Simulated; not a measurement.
# O8As4Rb3, PBE: a self-consistent calculation at fixed positions

Program: an electronic-structure code (development build), plane waves with its own PAW datasets. The cell is a crystal's, with a point defect. It was generated, and needn't be a real material.

## Input

Lengths are in Å, energies in eV and positions fractional. Keys for the starting density, mixing and convergence are left out.

```yaml
crystal:
  lattice:
    - [7.452785, 0.001581, -0.00207]
    - [0.00168, 7.905214, 0.00224]
    - [-0.001535, 0.001563, 5.53082]
  atoms:
    - { symbol: O, position: [0.273941, 0.05636, 0.234533] }
    - { symbol: O, position: [0.736297, 0.942631, 0.775415] }
    - { symbol: O, position: [0.26303, 0.463455, 0.765961] }
    - { symbol: O, position: [0.725727, 0.54655, 0.255909] }
    - { symbol: As, position: [0.143432, 0.864817, 0.262985] }
    - { symbol: As, position: [0.831441, 0.134544, 0.75959] }
    - { symbol: As, position: [0.168912, 0.640526, 0.737396] }
    - { symbol: As, position: [0.856276, 0.365377, 0.251173] }
    - { symbol: Rb, position: [0.629114, 0.593503, 0.782493] }
    - { symbol: Rb, position: [0.353259, 0.082187, 0.737667] }
    - { symbol: Rb, position: [0.653137, 0.896915, 0.231074] }
    - { symbol: O, position: [0.277579, 0.746796, 0.005377] }
    - { symbol: O, position: [0.716648, 0.246421, 0.488882] }
    - { symbol: O, position: [0.743642, 0.259915, 0.997178] }
    - { symbol: O, position: [0.272462, 0.752135, 0.506505] }
kpoints:
  mp_grid: { grid: [3, 3, 3], shift: [0.0, 0.0, 0.5] }
magnetization:
  spin_polarized: false
scf:
  occupations: { method: fermi_dirac }
  lower_state_search: "off"
hamiltonian:
  pseudopotentials: { kind: paw }
  xc: pbe
basis:
  ecutwfc: 420
```

## Result

- Free energy: -33765.3297 eV per cell, -2251.0220 eV per atom (its zero depends on the PAW datasets)
- Energy extrapolated to zero smearing: -33765.2110 eV per cell
- Valence electrons: 135
- k-points at the start of the run: 14
- Spin: not polarised

Electrons near each atom are the smooth valence density's integral over a sphere (radii in Å: O 0.95, As 1.40, Rb 1.40). The spheres may overlap, only waves up to 11 Å⁻¹ are summed, and the values aren't ionic charges.

| Atom | Electrons |
|---|---|
| O 1 | 5.59 |
| O 2 | 5.74 |
| O 3 | 5.82 |
| O 4 | 5.67 |
| As 5 | 14.58 |
| As 6 | 15.28 |
| As 7 | 15.90 |
| As 8 | 14.92 |
| Rb 9 | 7.47 |
| Rb 10 | 7.47 |
| Rb 11 | 7.49 |
| O 12 | 5.64 |
| O 13 | 5.64 |
| O 14 | 5.78 |
| O 15 | 5.79 |

Long-wave Fourier components of the smooth valence density, as its integral over the cell times exp(-iG·r), in electrons:

| h k l | d, Å | Re | Im |
|---|---|---|---|
| 0 1 0 | 7.905 | 6.18 | 5.86 |
| 1 0 0 | 7.453 | 10.1 | 5.67 |
| 0 0 1 | 5.531 | 2.09 | 6.23 |
| 1 1 0 | 5.424 | 35.7 | -6.30 |
| 1 -1 0 | 5.422 | -40.7 | -0.08 |
| 0 1 1 | 4.533 | 1.71 | -4.71 |
| 0 1 -1 | 4.531 | -1.79 | 3.58 |
| 1 0 -1 | 4.443 | -6.98 | 10.2 |
| 1 0 1 | 4.440 | 4.59 | -2.91 |
| 0 2 0 | 3.953 | -3.60 | -4.58 |
| 1 -1 -1 | 3.873 | 34.3 | 1.29 |
| 1 1 -1 | 3.873 | 33.5 | -4.61 |
| 1 1 1 | 3.873 | -35.7 | 1.45 |
| 1 -1 1 | 3.870 | -29.4 | 6.61 |

This state isn't known to be the ground state.
